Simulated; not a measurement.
# AuEu, a composed functional +U: a self-consistent calculation at fixed positions

Program: an electronic-structure code (development build), plane waves with its own PAW datasets. The cell is a known structure type with other elements put in, at an estimated volume. It was generated, and needn't be a real material.

## Input

Lengths are in Å, energies in eV and positions fractional. Keys for the starting density, mixing and convergence are left out.

```yaml
crystal:
  lattice:
    - [0.0, 2.935412, 2.935412]
    - [2.935412, 0.0, 2.935412]
    - [2.935412, 2.935412, 0.0]
  symmetry: { detect: false, time_reversal: true }
  atoms:
    - { symbol: Au, position: [0.5, 0.5, 0.5] }
    - { symbol: Eu, position: [0.0, 0.0, 0.0] }
kpoints:
  mp_grid: { grid: [5, 5, 5], shift: [0.0, 0.0, 0.0] }
magnetization:
  spin_polarized: false
scf:
  occupations: { method: cold, width: 0.0231 }
hamiltonian:
  pseudopotentials: { kind: paw }
  xc: { exchange: slater, correlation: pbe }
  hubbard: { projectors: atomic, sites: [{ species: Eu, l: f, u_eff: 2.03 }] }
basis:
  ecutwfc: 420
```

## Result

- Free energy: -21257.7941 eV per cell, -10628.8971 eV per atom (its zero depends on the PAW datasets)
- Energy extrapolated to zero smearing: -21257.7941 eV per cell
- Valence electrons: 36
- k-points at the start of the run: 63
- Spin: not polarised

Electrons near each atom are the smooth valence density's integral over a sphere (radii in Å: Au 1.40, Eu 1.40). The spheres may overlap, only waves up to 11 Å⁻¹ are summed, and the values aren't ionic charges.

| Atom | Electrons |
|---|---|
| Au 1 | 17.91 |
| Eu 2 | 14.76 |

Eigenvalues of the Hubbard occupation matrices (for one spin):

- Eu 2 4f: 0.00 0.04 0.04 0.22 0.99 0.99 0.99

Long-wave Fourier components of the smooth valence density, as the integral over the cell of the density times exp(-iG·r), in electrons:

| h k l | d, Å | Re | Im |
|---|---|---|---|
| 0 0 1 | 3.389 | -2.29 | 0.00 |
| 0 1 0 | 3.389 | -2.28 | 0.00 |
| 1 0 0 | 3.389 | -2.29 | 0.00 |
| 1 1 1 | 3.389 | -2.29 | 0.00 |
| 0 1 1 | 2.935 | 20.8 | 0.00 |
| 1 0 1 | 2.935 | 20.8 | 0.00 |
| 1 1 0 | 2.935 | 20.8 | 0.00 |
| 0 1 -1 | 2.076 | 13.7 | 0.00 |
| 1 0 -1 | 2.076 | 13.7 | 0.00 |
| 1 1 2 | 2.076 | 13.7 | 0.00 |
| 1 2 1 | 2.076 | 13.7 | 0.00 |
| 1 -1 0 | 2.076 | 13.7 | 0.00 |
| 2 1 1 | 2.076 | 13.7 | 0.00 |
| 0 2 1 | 1.770 | -0.82 | 0.00 |

This state isn't known to be the ground state. Spin polarisation was switched off, and a magnetic state may lie much lower.
